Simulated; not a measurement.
# MgTb2H4, PBE +U: a self-consistent calculation at fixed positions

Program: an electronic-structure code (development build), plane waves with its own PAW datasets. The cell is a known structure type with other elements put in, at an estimated volume. It was generated, and needn't be a real material.

## Input

Lengths are in Å, energies in eV and positions fractional. Keys for the starting density, mixing and convergence are left out.

```yaml
crystal:
  lattice:
    - [0.0, 3.81339203, 0.0]
    - [3.81339203, 0.0, 0.0]
    - [1.90669601, 1.90669601, -6.42105079]
  atoms:
    - { symbol: Mg, position: [0.0, 0.0, 0.0] }
    - { symbol: Tb, position: [0.3513, 0.3513, 0.2974], spin: 6.0 }
    - { symbol: Tb, position: [0.6487, 0.6487, 0.7026], spin: 6.0 }
    - { symbol: H, position: [0.1472, 0.1472, 0.7056] }
    - { symbol: H, position: [0.8528, 0.8528, 0.2944] }
    - { symbol: H, position: [0.5, 0.0, 0.0] }
    - { symbol: H, position: [0.0, 0.5, 0.0] }
kpoints:
  mp_grid: { grid: [5, 5, 3], shift: [0.0, 0.0, 0.5] }
magnetization:
  spin_polarized: true
scf:
  occupations: { method: gaussian, width: 0.0579 }
hamiltonian:
  pseudopotentials: { kind: paw }
  xc: pbe
  hubbard:
    projectors: all-electron-ortho-atomic
    sites: [{ species: Tb, l: f, u: 4.08, j: 0.61 }]
basis:
  ecutwfc: 420
```

## Result

- Free energy: -21875.1959 eV per cell, -3125.0280 eV per atom (its zero depends on the PAW datasets)
- Energy extrapolated to zero smearing: -21875.1887 eV per cell
- Valence electrons: 52
- k-points at the start of the run: 38 (the crystal's symmetry wasn't imposed)
- Spin: collinear
- Total spin moment of the cell: about 12.0 μB

Electrons near each atom are the smooth valence density's integral over a sphere (radii in Å: Mg 1.40, Tb 1.40, H 0.66). The spheres may overlap, only waves up to 11 Å⁻¹ are summed, and the values aren't ionic charges. The spin moments are the program's own, from other spheres that don't overlap.

| Atom | Electrons | Spin moment, μB |
|---|---|---|
| Mg 1 | 9.34 | 0.00 |
| Tb 2 | 16.73 | 5.75 |
| Tb 3 | 16.73 | 5.75 |
| H 4 | 0.63 | -0.01 |
| H 5 | 0.63 | -0.01 |
| H 6 | 0.67 | -0.01 |
| H 7 | 0.67 | -0.01 |

Long-wave Fourier components of the smooth valence density, as its integral over the cell times exp(-iG·r), in electrons:

| h k l | d, Å | Re | Im |
|---|---|---|---|
| 0 0 1 | 6.421 | 0.53 | 0.00 |
| 0 1 0 | 3.656 | -7.02 | 0.00 |
| 1 0 0 | 3.656 | -7.02 | 0.00 |
| 0 1 1 | 3.656 | -7.03 | 0.00 |
| 1 0 1 | 3.656 | -7.03 | 0.00 |
| 0 0 2 | 3.211 | -12.5 | 0.00 |
| 0 1 -1 | 2.847 | 26.5 | 0.00 |
| 1 0 -1 | 2.847 | 26.5 | 0.00 |
| 0 1 2 | 2.847 | 26.5 | 0.00 |
| 1 0 2 | 2.847 | 26.5 | 0.00 |
| 1 1 1 | 2.696 | 27.8 | 0.00 |
| 1 -1 0 | 2.696 | 27.8 | 0.00 |
| 1 1 0 | 2.486 | -0.69 | 0.00 |
| 1 -1 1 | 2.486 | -0.69 | 0.01 |

This state isn't known to be the ground state. An open f shell has many self-consistent states, and a run often ends in a higher one.
